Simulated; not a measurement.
# Sr16S15N, PBE: a self-consistent calculation at fixed positions

Program: an electronic-structure code (development build), plane waves with its own PAW datasets. The cell is a crystal's, with a point defect. It was generated, and needn't be a real material.

## Input

Lengths are in Å, energies in eV and positions fractional. Keys for the starting density, mixing and convergence are left out.

```yaml
crystal:
  lattice:
    - [-5.97496755, 5.97496755, 5.97496755]
    - [5.97496755, -5.97496755, 5.97496755]
    - [5.97496755, 5.97496755, -5.97496755]
  atoms:
    - { symbol: Sr, position: [0.0, 0.0, 0.0] }
    - { symbol: Sr, position: [0.0, 0.25, 0.75] }
    - { symbol: Sr, position: [0.0, 0.5, 0.5] }
    - { symbol: Sr, position: [0.0, 0.75, 0.25] }
    - { symbol: Sr, position: [0.25, 0.0, 0.75] }
    - { symbol: Sr, position: [0.25, 0.25, 0.5] }
    - { symbol: Sr, position: [0.25, 0.5, 0.25] }
    - { symbol: Sr, position: [0.25, 0.75, 0.0] }
    - { symbol: Sr, position: [0.5, 0.0, 0.5] }
    - { symbol: Sr, position: [0.5, 0.25, 0.25] }
    - { symbol: Sr, position: [0.5, 0.5, 0.0] }
    - { symbol: Sr, position: [0.5, 0.75, 0.75] }
    - { symbol: Sr, position: [0.75, 0.0, 0.25] }
    - { symbol: Sr, position: [0.75, 0.25, 0.0] }
    - { symbol: Sr, position: [0.75, 0.5, 0.75] }
    - { symbol: Sr, position: [0.75, 0.75, 0.5] }
    - { symbol: S, position: [0.5, 0.5, 0.5] }
    - { symbol: S, position: [0.5, 0.75, 0.25] }
    - { symbol: S, position: [0.5, 0.0, 0.0] }
    - { symbol: S, position: [0.5, 0.25, 0.75] }
    - { symbol: S, position: [0.75, 0.5, 0.25] }
    - { symbol: S, position: [0.75, 0.75, 0.0] }
    - { symbol: S, position: [0.75, 0.0, 0.75] }
    - { symbol: S, position: [0.75, 0.25, 0.5] }
    - { symbol: S, position: [0.0, 0.5, 0.0] }
    - { symbol: S, position: [0.0, 0.75, 0.75] }
    - { symbol: S, position: [0.0, 0.0, 0.5] }
    - { symbol: S, position: [0.0, 0.25, 0.25] }
    - { symbol: S, position: [0.25, 0.5, 0.75] }
    - { symbol: S, position: [0.25, 0.75, 0.5] }
    - { symbol: S, position: [0.25, 0.0, 0.25] }
    - { symbol: "N", position: [0.25, 0.25, 0.0], spin: 1.0 }
kpoints:
  mp_grid: { grid: [2, 2, 2], shift: [0.5, 0.5, 0.5] }
magnetization:
  spin_polarized: true
scf:
  occupations: { method: fermi_dirac }
hamiltonian:
  pseudopotentials: { kind: paw }
  xc: pbe
basis:
  ecutwfc: 420
```

## Result

- Free energy: -70686.5909 eV per cell, -2208.9560 eV per atom (its zero depends on the PAW datasets)
- Energy extrapolated to zero smearing: -70686.4982 eV per cell
- Valence electrons: 255
- k-points at the start of the run: 2
- Spin: collinear

Electrons near each atom are the smooth valence density's integral over a sphere (radii in Å: Sr 1.40, S 1.32, N 1.02). The spheres may overlap, only waves up to 11 Å⁻¹ are summed, and the values aren't ionic charges. The spin moments are the program's own, from other spheres that don't overlap.

| Atom | Electrons | Spin moment, μB |
|---|---|---|
| Sr 1 | 8.03 | 0.00 |
| Sr 2 | 8.03 | 0.00 |
| Sr 3 | 8.05 | 0.00 |
| Sr 4 | 8.05 | 0.00 |
| Sr 5 | 8.03 | 0.00 |
| Sr 6 | 8.05 | 0.00 |
| Sr 7 | 8.03 | 0.00 |
| Sr 8 | 8.05 | 0.00 |
| Sr 9 | 8.05 | 0.00 |
| Sr 10 | 8.03 | 0.00 |
| Sr 11 | 8.03 | 0.00 |
| Sr 12 | 8.05 | 0.00 |
| Sr 13 | 8.05 | 0.00 |
| Sr 14 | 8.05 | 0.00 |
| Sr 15 | 8.05 | 0.00 |
| Sr 16 | 8.05 | 0.00 |
| S 17 | 5.38 | 0.00 |
| S 18 | 5.38 | 0.00 |
| S 19 | 5.38 | 0.00 |
| S 20 | 5.38 | 0.00 |
| S 21 | 5.38 | 0.00 |
| S 22 | 5.38 | 0.01 |
| S 23 | 5.38 | 0.00 |
| S 24 | 5.38 | 0.01 |
| S 25 | 5.38 | 0.00 |
| S 26 | 5.38 | 0.00 |
| S 27 | 5.38 | 0.00 |
| S 28 | 5.38 | 0.00 |
| S 29 | 5.38 | 0.00 |
| S 30 | 5.38 | 0.01 |
| S 31 | 5.38 | 0.00 |
| N 32 | 4.42 | 0.85 |

Long-wave Fourier components of the smooth valence density, as its integral over the cell times exp(-iG·r), in electrons:

| h k l | d, Å | Re | Im |
|---|---|---|---|
| 0 0 1 | 8.450 | -0.63 | 0.00 |
| 0 1 0 | 8.450 | 0.00 | 0.63 |
| 0 1 -1 | 8.450 | 0.00 | 0.63 |
| 1 0 0 | 8.450 | 0.00 | 0.63 |
| 1 0 -1 | 8.450 | 0.00 | 0.63 |
| 1 -1 0 | 8.450 | -0.63 | 0.00 |
| 1 1 -1 | 5.975 | 0.34 | 0.00 |
| 1 -1 1 | 5.975 | -0.34 | 0.00 |
| 1 -1 -1 | 5.975 | -0.34 | 0.00 |
| 0 1 1 | 4.878 | 0.00 | 0.06 |
| 0 1 -2 | 4.878 | 0.00 | 0.06 |
| 0 2 -1 | 4.878 | 0.06 | 0.00 |
| 1 0 1 | 4.878 | 0.00 | 0.06 |
| 1 0 -2 | 4.878 | 0.00 | 0.06 |

This state isn't known to be the ground state.
